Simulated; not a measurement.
# Rh2SnV, r2SCAN: a self-consistent calculation at fixed positions

Program: an electronic-structure code (development build), plane waves with its own PAW datasets. The cell is a known structure type with other elements put in, then strained and with its atoms displaced. It was generated, and needn't be a real material.

## Input

Lengths are in Å, energies in eV and positions fractional. Keys for the starting density, mixing and convergence are left out.

```yaml
crystal:
  lattice:
    - [-0.052926, 3.169326, 3.090748]
    - [3.08228, -0.082685, 3.120507]
    - [2.930644, 3.047449, 0.068951]
  atoms:
    - { symbol: Rh, position: [0.25254, 0.228223, 0.263727] }
    - { symbol: Rh, position: [0.788376, 0.777946, 0.764458] }
    - { symbol: Sn, position: [0.960295, 0.037519, 0.004212] }
    - { symbol: V, position: [0.477459, 0.468605, 0.535211] }
kpoints:
  mp_grid: { grid: [5, 5, 5], shift: [0.0, 0.0, 0.5] }
magnetization:
  spin_polarized: false
scf:
  occupations: { method: gaussian, width: 0.0694 }
  lower_state_search: "off"
hamiltonian:
  pseudopotentials: { kind: paw }
  xc: r2scan
basis:
  ecutwfc: 500
```

## Result

- Free energy: -21786.7875 eV per cell, -5446.6969 eV per atom (its zero depends on the PAW datasets)
- Energy extrapolated to zero smearing: -21786.7824 eV per cell
- Valence electrons: 61
- k-points at the start of the run: 63
- Spin: not polarised

Electrons near each atom are the smooth valence density's integral over a sphere (radii in Å: Rh 1.40, Sn 1.40, V 1.40). The spheres may overlap, only waves up to 11 Å⁻¹ are summed, and the values aren't ionic charges.

| Atom | Electrons |
|---|---|
| Rh 1 | 16.63 |
| Rh 2 | 16.68 |
| Sn 3 | 12.79 |
| V 4 | 12.32 |

Long-wave Fourier components of the smooth valence density, as its integral over the cell times exp(-iG·r), in electrons:

| h k l | d, Å | Re | Im |
|---|---|---|---|
| 0 1 0 | 3.662 | 3.86 | -4.15 |
| 1 0 0 | 3.612 | 2.59 | 0.64 |
| 1 1 1 | 3.534 | -6.29 | 0.31 |
| 0 0 1 | 3.428 | 0.26 | 1.75 |
| 1 0 1 | 3.144 | -4.83 | 6.04 |
| 1 1 0 | 3.070 | -4.65 | 6.12 |
| 0 1 1 | 3.027 | -5.01 | 0.00 |
| 1 -1 0 | 2.257 | 27.6 | 0.74 |
| 2 1 1 | 2.212 | 25.2 | -2.11 |
| 1 2 1 | 2.192 | 25.0 | -3.03 |
| 0 1 -1 | 2.181 | 26.3 | 2.35 |
| 1 0 -1 | 2.121 | 25.5 | 3.09 |
| 1 1 2 | 2.112 | 24.7 | -5.29 |
| 2 0 1 | 1.923 | -3.63 | 2.87 |

This state isn't known to be the ground state.
